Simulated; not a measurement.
# Ru3FZn6, LDA +U: a self-consistent calculation at fixed positions

Program: an electronic-structure code (development build), plane waves with its own PAW datasets. The cell is a stack of two films. It was generated, and needn't be a real material.

## Input

Lengths are in Å, energies in eV and positions fractional. Keys for the starting density, mixing and convergence are left out.

```yaml
crystal:
  lattice:
    - [4.205809, 0.084793, -0.003529]
    - [0.071178, 3.39799, -0.042438]
    - [-0.008098, -0.11601, 9.587867]
  atoms:
    - { symbol: Ru, position: [0.611367, 0.727574, 0.08067], spin: 2.0 }
    - { symbol: F, position: [0.098961, 0.760418, 0.092007] }
    - { symbol: Ru, position: [0.796188, 0.1856, 0.683011], spin: -2.0 }
    - { symbol: Ru, position: [0.304465, 0.670793, 0.269266], spin: 2.0 }
    - { symbol: Zn, position: [0.339752, 0.177377, 0.874053] }
    - { symbol: Zn, position: [0.825734, 0.684663, 0.869519] }
    - { symbol: Zn, position: [0.312192, 0.153477, 0.486434] }
    - { symbol: Zn, position: [0.811299, 0.668681, 0.481524] }
    - { symbol: Zn, position: [0.307365, 0.66578, 0.673167] }
    - { symbol: Zn, position: [0.811146, 0.171526, 0.29097] }
kpoints:
  mp_grid: { grid: [4, 5, 2], shift: [0.5, 0.5, 0.0] }
magnetization:
  spin_polarized: true
scf:
  occupations: { method: fermi_dirac }
  lower_state_search: "off"
hamiltonian:
  pseudopotentials: { kind: paw }
  xc: lda
  hubbard:
    projectors: all-electron-ortho-atomic
    sites: [{ species: Ru, l: d, u_eff: 3.1 }]
basis:
  ecutwfc: 420
```

## Result

- Free energy: -37533.9635 eV per cell, -3753.3963 eV per atom (its zero depends on the PAW datasets)
- Energy extrapolated to zero smearing: -37533.9013 eV per cell
- Valence electrons: 127
- k-points at the start of the run: 20
- Spin: collinear
- Total spin moment of the cell: about 1.6 μB

Electrons near each atom are the smooth valence density's integral over a sphere (radii in Å: Ru 1.40, F 0.96, Zn 1.40). The spheres may overlap, only waves up to 11 Å⁻¹ are summed, and the values aren't ionic charges. The spin moments are the program's own, from other spheres that don't overlap.

| Atom | Electrons | Spin moment, μB |
|---|---|---|
| Ru 1 | 15.47 | 0.47 |
| F 2 | 6.78 | 0.01 |
| Ru 3 | 15.37 | -0.05 |
| Ru 4 | 15.52 | 0.71 |
| Zn 5 | 11.36 | -0.01 |
| Zn 6 | 11.83 | 0.01 |
| Zn 7 | 11.55 | 0.00 |
| Zn 8 | 11.59 | 0.00 |
| Zn 9 | 11.59 | 0.00 |
| Zn 10 | 11.49 | -0.01 |

Long-wave Fourier components of the smooth valence density, as its integral over the cell times exp(-iG·r), in electrons:

| h k l | d, Å | Re | Im |
|---|---|---|---|
| 0 0 1 | 9.586 | -4.31 | 1.06 |
| 0 0 2 | 4.793 | -7.44 | -2.20 |
| 1 0 0 | 4.203 | -5.67 | 5.06 |
| 1 0 -1 | 3.851 | -1.38 | 0.75 |
| 1 0 1 | 3.848 | -7.84 | 4.21 |
| 0 1 0 | 3.395 | -1.14 | 16.0 |
| 0 1 -1 | 3.225 | -12.9 | 12.8 |
| 0 0 3 | 3.195 | -1.77 | 2.37 |
| 0 1 1 | 3.176 | 9.87 | 15.4 |
| 1 0 -2 | 3.162 | -3.09 | -1.12 |
| 1 0 2 | 3.159 | -1.63 | 5.19 |
| 0 1 -2 | 2.803 | -11.5 | 4.27 |
| 0 1 2 | 2.739 | 13.6 | 9.15 |
| 1 1 0 | 2.696 | 0.14 | -0.39 |

This state isn't known to be the ground state.
